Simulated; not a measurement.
# Cr2Ce2S4O2, a composed functional: a self-consistent calculation at fixed positions

Program: an electronic-structure code (development build), plane waves with its own PAW datasets. The cell is strained, with displaced atoms. It was generated, and needn't be a real material.

## Input

Lengths are in Å, energies in eV and positions fractional. Keys for the starting density, mixing and convergence are left out.

```yaml
crystal:
  lattice:
    - [-3.0e-06, -4.9e-05, 3.769454]
    - [0.010059, -8.091728, 0.000104]
    - [5.860162, -0.000154, 1.884722]
  atoms:
    - { symbol: Cr, position: [0.52321, 0.495462, 0.979524] }
    - { symbol: Cr, position: [0.952559, 0.027455, 0.959962] }
    - { symbol: Ce, position: [0.309612, 0.77668, 0.506159] }
    - { symbol: Ce, position: [0.752466, 0.212377, 0.551204] }
    - { symbol: S, position: [0.585757, 0.785211, 0.985872] }
    - { symbol: S, position: [0.46524, 0.216132, 0.095139] }
    - { symbol: O, position: [0.774177, 0.965125, 0.301165] }
    - { symbol: O, position: [0.228224, 0.043441, 0.660955] }
    - { symbol: S, position: [0.93763, 0.528554, 0.281449] }
    - { symbol: S, position: [0.134522, 0.479082, 0.754882] }
kpoints:
  mp_grid: { grid: [5, 3, 3], shift: [0.5, 0.5, 0.0] }
magnetization:
  spin_polarized: false
scf:
  occupations: { method: fermi_dirac, width: 0.013 }
  lower_state_search: "off"
hamiltonian:
  pseudopotentials: { kind: paw }
  xc: { exchange: b88, correlation: lyp }
basis:
  ecutwfc: 420
```

## Result

- Free energy: -24733.8061 eV per cell, -2473.3806 eV per atom (its zero depends on the PAW datasets)
- Energy extrapolated to zero smearing: -24733.8001 eV per cell
- Valence electrons: 88
- k-points at the start of the run: 23
- Spin: not polarised

Electrons near each atom are the smooth valence density's integral over a sphere (radii in Å: Cr 1.40, Ce 1.40, S 1.32, O 0.95). The spheres may overlap, only waves up to 11 Å⁻¹ are summed, and the values aren't ionic charges.

| Atom | Electrons |
|---|---|
| Cr 1 | 13.57 |
| Cr 2 | 13.74 |
| Ce 3 | 9.28 |
| Ce 4 | 9.28 |
| S 5 | 5.35 |
| S 6 | 5.40 |
| O 7 | 5.61 |
| O 8 | 5.77 |
| S 9 | 5.35 |
| S 10 | 5.51 |

Long-wave Fourier components of the smooth valence density, as its integral over the cell times exp(-iG·r), in electrons:

| h k l | d, Å | Re | Im |
|---|---|---|---|
| 0 1 0 | 8.092 | 6.78 | -2.53 |
| 0 0 1 | 5.860 | 10.1 | 4.96 |
| 0 1 1 | 4.749 | -1.85 | -1.01 |
| 0 1 -1 | 4.743 | -9.08 | -2.56 |
| 0 2 0 | 4.046 | 18.4 | -4.71 |
| 1 0 0 | 3.588 | -1.85 | 4.79 |
| 1 0 1 | 3.588 | 4.05 | 7.90 |
| 0 2 1 | 3.331 | 22.0 | 1.79 |
| 0 2 -1 | 3.328 | 16.4 | -3.62 |
| 1 1 1 | 3.281 | 14.8 | 9.49 |
| 1 -1 0 | 3.281 | 8.44 | 5.99 |
| 1 1 0 | 3.280 | 19.6 | 0.57 |
| 1 -1 1 | 3.280 | 28.4 | 4.44 |
| 0 0 2 | 2.930 | 17.9 | 1.86 |

This state isn't known to be the ground state.
